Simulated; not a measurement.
# Be2SiO8Ag4, r2SCAN: a self-consistent calculation at fixed positions

Program: an electronic-structure code (development build), plane waves with its own PAW datasets. The cell is a crystal's, with a point defect. It was generated, and needn't be a real material.

## Input

Lengths are in Å, energies in eV and positions fractional. Keys for the starting density, mixing and convergence are left out.

```yaml
crystal:
  lattice:
    - [6.863575, -0.005511, 0.002709]
    - [-0.004344, 5.430585, -0.009132]
    - [0.042884, -0.009037, 5.35046]
  atoms:
    - { symbol: Be, position: [0.982072, 0.204103, 0.997706] }
    - { symbol: Be, position: [0.510648, 0.801158, 0.515951] }
    - { symbol: Si, position: [0.74299, 0.310992, 0.53684] }
    - { symbol: O, position: [0.721535, 0.589625, 0.414428] }
    - { symbol: O, position: [0.20921, 0.413966, 0.919755] }
    - { symbol: Ag, position: [0.503731, 0.196073, 0.968517] }
    - { symbol: Ag, position: [0.001496, 0.797301, 0.498936] }
    - { symbol: O, position: [0.291546, 0.70446, 0.312457] }
    - { symbol: O, position: [0.777657, 0.31298, 0.819339] }
    - { symbol: Ag, position: [0.747504, 0.717084, 0.026643] }
    - { symbol: Ag, position: [0.263746, 0.304443, 0.478529] }
    - { symbol: O, position: [0.943775, 0.242579, 0.36922] }
    - { symbol: O, position: [0.42429, 0.786862, 0.863723] }
    - { symbol: O, position: [0.577939, 0.146381, 0.449152] }
    - { symbol: O, position: [0.049284, 0.862887, 0.922179] }
kpoints:
  mp_grid: { grid: [3, 4, 4], shift: [0.5, 0.5, 0.0] }
magnetization:
  spin_polarized: false
scf:
  occupations: { method: fermi_dirac }
  lower_state_search: "off"
hamiltonian:
  pseudopotentials: { kind: paw }
  xc: r2scan
basis:
  ecutwfc: 500
```

## Result

- Free energy: -35780.1282 eV per cell, -2385.3419 eV per atom (its zero depends on the PAW datasets)
- Energy extrapolated to zero smearing: -35779.9054 eV per cell
- Valence electrons: 132
- k-points at the start of the run: 24
- Spin: not polarised

Electrons near each atom are the smooth valence density's integral over a sphere (radii in Å: Be 1.31, Si 1.40, O 0.95, Ag 1.40). The spheres may overlap, only waves up to 11 Å⁻¹ are summed, and the values aren't ionic charges.

| Atom | Electrons |
|---|---|
| Be 1 | 1.90 |
| Be 2 | 1.84 |
| Si 3 | 7.98 |
| O 4 | 5.83 |
| O 5 | 5.36 |
| Ag 6 | 17.91 |
| Ag 7 | 17.84 |
| O 8 | 5.39 |
| O 9 | 5.95 |
| Ag 10 | 17.90 |
| Ag 11 | 17.82 |
| O 12 | 5.76 |
| O 13 | 5.36 |
| O 14 | 5.90 |
| O 15 | 5.40 |

Long-wave Fourier components of the smooth valence density, as its integral over the cell times exp(-iG·r), in electrons:

| h k l | d, Å | Re | Im |
|---|---|---|---|
| 1 0 0 | 6.863 | -1.24 | 3.92 |
| 0 1 0 | 5.431 | -3.47 | -1.51 |
| 0 0 1 | 5.350 | -2.97 | -0.42 |
| 1 -1 0 | 4.262 | 14.4 | -22.2 |
| 1 1 0 | 4.255 | -16.1 | 23.8 |
| 1 0 1 | 4.237 | -21.6 | 14.2 |
| 1 0 -1 | 4.203 | -22.3 | 20.3 |
| 0 1 -1 | 3.818 | -1.30 | 2.96 |
| 0 1 1 | 3.805 | 7.58 | 8.72 |
| 2 0 0 | 3.432 | -4.31 | 1.19 |
| 1 -1 1 | 3.346 | -0.60 | -7.72 |
| 1 1 1 | 3.335 | -10.4 | -1.70 |
| 1 1 -1 | 3.326 | -4.62 | -8.48 |
| 1 -1 -1 | 3.321 | -8.17 | 3.78 |

This state isn't known to be the ground state.
